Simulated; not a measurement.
# Br4Cu4Se4Hg4, PBE: a self-consistent calculation at fixed positions

Program: an electronic-structure code (development build), plane waves with its own PAW datasets. The cell is disordered. It was generated, and needn't be a real material.

## Input

Lengths are in Å, energies in eV and positions fractional. Keys for the starting density, mixing and convergence are left out.

```yaml
crystal:
  lattice:
    - [8.174615, -1.202544, 1.696093]
    - [0.844474, 7.519825, -0.62645]
    - [-0.65388, -0.221618, 6.592555]
  atoms:
    - { symbol: Br, position: [0.476645, 0.247857, 0.15885] }
    - { symbol: Br, position: [0.518764, 0.630198, 0.77718] }
    - { symbol: Cu, position: [0.117807, 0.90753, 0.40761] }
    - { symbol: Cu, position: [0.687244, 0.564055, 0.138192] }
    - { symbol: Cu, position: [0.279884, 0.892426, 0.789336] }
    - { symbol: Cu, position: [0.313574, 0.581508, 0.24527] }
    - { symbol: Br, position: [0.102498, 0.354444, 0.483721] }
    - { symbol: Br, position: [0.261437, 0.389751, 0.837312] }
    - { symbol: Se, position: [0.474861, 0.156074, 0.574792] }
    - { symbol: Se, position: [0.788454, 0.011643, 0.921247] }
    - { symbol: Se, position: [0.829962, 0.513732, 0.70063] }
    - { symbol: Se, position: [0.502814, 0.885884, 0.143014] }
    - { symbol: Hg, position: [0.088234, 0.147641, 0.084618] }
    - { symbol: Hg, position: [0.785646, 0.224529, 0.357342] }
    - { symbol: Hg, position: [0.711444, 0.856637, 0.500826] }
    - { symbol: Hg, position: [0.032942, 0.668551, 0.022463] }
kpoints:
  mp_grid: { grid: [2, 3, 3], shift: [0.0, 0.5, 0.5] }
magnetization:
  spin_polarized: false
scf:
  occupations: { method: methfessel_paxton, width: 0.1571 }
  lower_state_search: "off"
hamiltonian:
  pseudopotentials: { kind: paw }
  xc: pbe
basis:
  ecutwfc: 420
```

## Result

- Free energy: -114754.9803 eV per cell, -7172.1863 eV per atom (its zero depends on the PAW datasets)
- Energy extrapolated to zero smearing: -114754.9782 eV per cell
- Valence electrons: 248
- k-points at the start of the run: 10
- Spin: not polarised

Electrons near each atom are the smooth valence density's integral over a sphere (radii in Å: Br 1.40, Cu 1.40, Se 1.40, Hg 1.40). The spheres may overlap, only waves up to 11 Å⁻¹ are summed, and the values aren't ionic charges.

| Atom | Electrons |
|---|---|
| Br 1 | 5.98 |
| Br 2 | 5.98 |
| Cu 3 | 17.92 |
| Cu 4 | 17.97 |
| Cu 5 | 17.97 |
| Cu 6 | 17.98 |
| Br 7 | 5.97 |
| Br 8 | 6.02 |
| Se 9 | 14.65 |
| Se 10 | 14.69 |
| Se 11 | 14.69 |
| Se 12 | 14.65 |
| Hg 13 | 18.45 |
| Hg 14 | 18.45 |
| Hg 15 | 18.42 |
| Hg 16 | 18.45 |

Long-wave Fourier components of the smooth valence density, as its integral over the cell times exp(-iG·r), in electrons:

| h k l | d, Å | Re | Im |
|---|---|---|---|
| 1 0 0 | 8.379 | 2.85 | 8.15 |
| 0 1 0 | 7.527 | 20.3 | 22.0 |
| 0 0 1 | 6.540 | 11.4 | -28.1 |
| 1 -1 0 | 5.705 | -10.3 | -4.62 |
| 1 1 0 | 5.500 | 7.07 | -12.5 |
| 1 0 1 | 5.436 | 11.3 | -12.1 |
| 0 1 -1 | 5.264 | -11.0 | 5.98 |
| 1 0 -1 | 4.914 | 10.8 | -11.8 |
| 1 -1 1 | 4.694 | 31.9 | -2.28 |
| 0 1 1 | 4.664 | -17.0 | 22.4 |
| 1 1 -1 | 4.253 | -1.02 | 15.5 |
| 2 0 0 | 4.189 | -31.1 | -13.6 |
| 1 1 1 | 4.167 | 1.31 | -36.8 |
| 1 -1 -1 | 3.989 | -15.5 | 16.9 |

This state isn't known to be the ground state.
